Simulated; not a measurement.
# S6P2Tl2, PBE: a self-consistent calculation at fixed positions

Program: an electronic-structure code (development build), plane waves with its own PAW datasets. The cell is strained, with displaced atoms. It was generated, and needn't be a real material.

## Input

Lengths are in Å, energies in eV and positions fractional. Keys for the starting density, mixing and convergence are left out.

```yaml
crystal:
  lattice:
    - [-0.091541, 7.068753, 0.022629]
    - [4.104183, -3.572247, 4.585841]
    - [3.921104, 3.466893, -4.505335]
  atoms:
    - { symbol: S, position: [0.502059, 0.311188, 0.299306] }
    - { symbol: S, position: [0.484467, 0.699354, 0.710665] }
    - { symbol: P, position: [0.331551, 0.326178, 0.661968] }
    - { symbol: P, position: [0.64898, 0.634677, 0.365769] }
    - { symbol: Tl, position: [0.955842, 0.705532, 0.726624] }
    - { symbol: Tl, position: [0.984537, 0.242001, 0.271994] }
    - { symbol: S, position: [0.479852, 0.246198, 0.750715] }
    - { symbol: S, position: [0.998876, 0.179629, 0.739352] }
    - { symbol: S, position: [0.525191, 0.770994, 0.228084] }
    - { symbol: S, position: [0.052828, 0.806808, 0.212456] }
kpoints:
  mp_grid: { grid: [3, 3, 3], shift: [0.0, 0.0, 0.0] }
magnetization:
  spin_polarized: false
scf:
  occupations: { method: gaussian, width: 0.0865 }
  lower_state_search: "off"
hamiltonian:
  pseudopotentials: { kind: paw }
  xc: pbe
basis:
  ecutwfc: 420
```

## Result

- Free energy: -29813.4551 eV per cell, -2981.3455 eV per atom (its zero depends on the PAW datasets)
- Energy extrapolated to zero smearing: -29813.4551 eV per cell
- Valence electrons: 72
- k-points at the start of the run: 14
- Spin: not polarised

Electrons near each atom are the smooth valence density's integral over a sphere (radii in Å: S 1.32, P 1.39, Tl 1.40). The spheres may overlap, only waves up to 11 Å⁻¹ are summed, and the values aren't ionic charges.

| Atom | Electrons |
|---|---|
| S 1 | 5.59 |
| S 2 | 5.42 |
| P 3 | 5.97 |
| P 4 | 5.26 |
| Tl 5 | 11.11 |
| Tl 6 | 11.11 |
| S 7 | 5.68 |
| S 8 | 5.55 |
| S 9 | 5.21 |
| S 10 | 5.16 |

Long-wave Fourier components of the smooth valence density, as the integral over the cell of the density times exp(-iG·r), in electrons:

| h k l | d, Å | Re | Im |
|---|---|---|---|
| 0 1 0 | 6.082 | -5.44 | -0.56 |
| 0 0 1 | 5.962 | -8.64 | 0.52 |
| 1 0 0 | 5.603 | 7.22 | 1.82 |
| 1 -1 1 | 5.566 | 7.71 | 2.33 |
| 1 -1 0 | 5.373 | 11.9 | -0.61 |
| 1 0 1 | 5.235 | 5.13 | -0.95 |
| 0 1 -1 | 4.556 | 9.29 | 4.48 |
| 0 1 1 | 4.011 | -2.84 | -0.81 |
| 2 -1 1 | 3.533 | 12.9 | 4.30 |
| 1 -2 1 | 3.489 | -2.64 | 0.92 |
| 1 1 0 | 3.468 | -0.03 | -1.65 |
| 1 0 -1 | 3.461 | -0.72 | -0.48 |
| 1 -1 2 | 3.406 | -5.47 | -0.09 |
| 1 -2 0 | 3.306 | -11.1 | 4.89 |

This state isn't known to be the ground state.
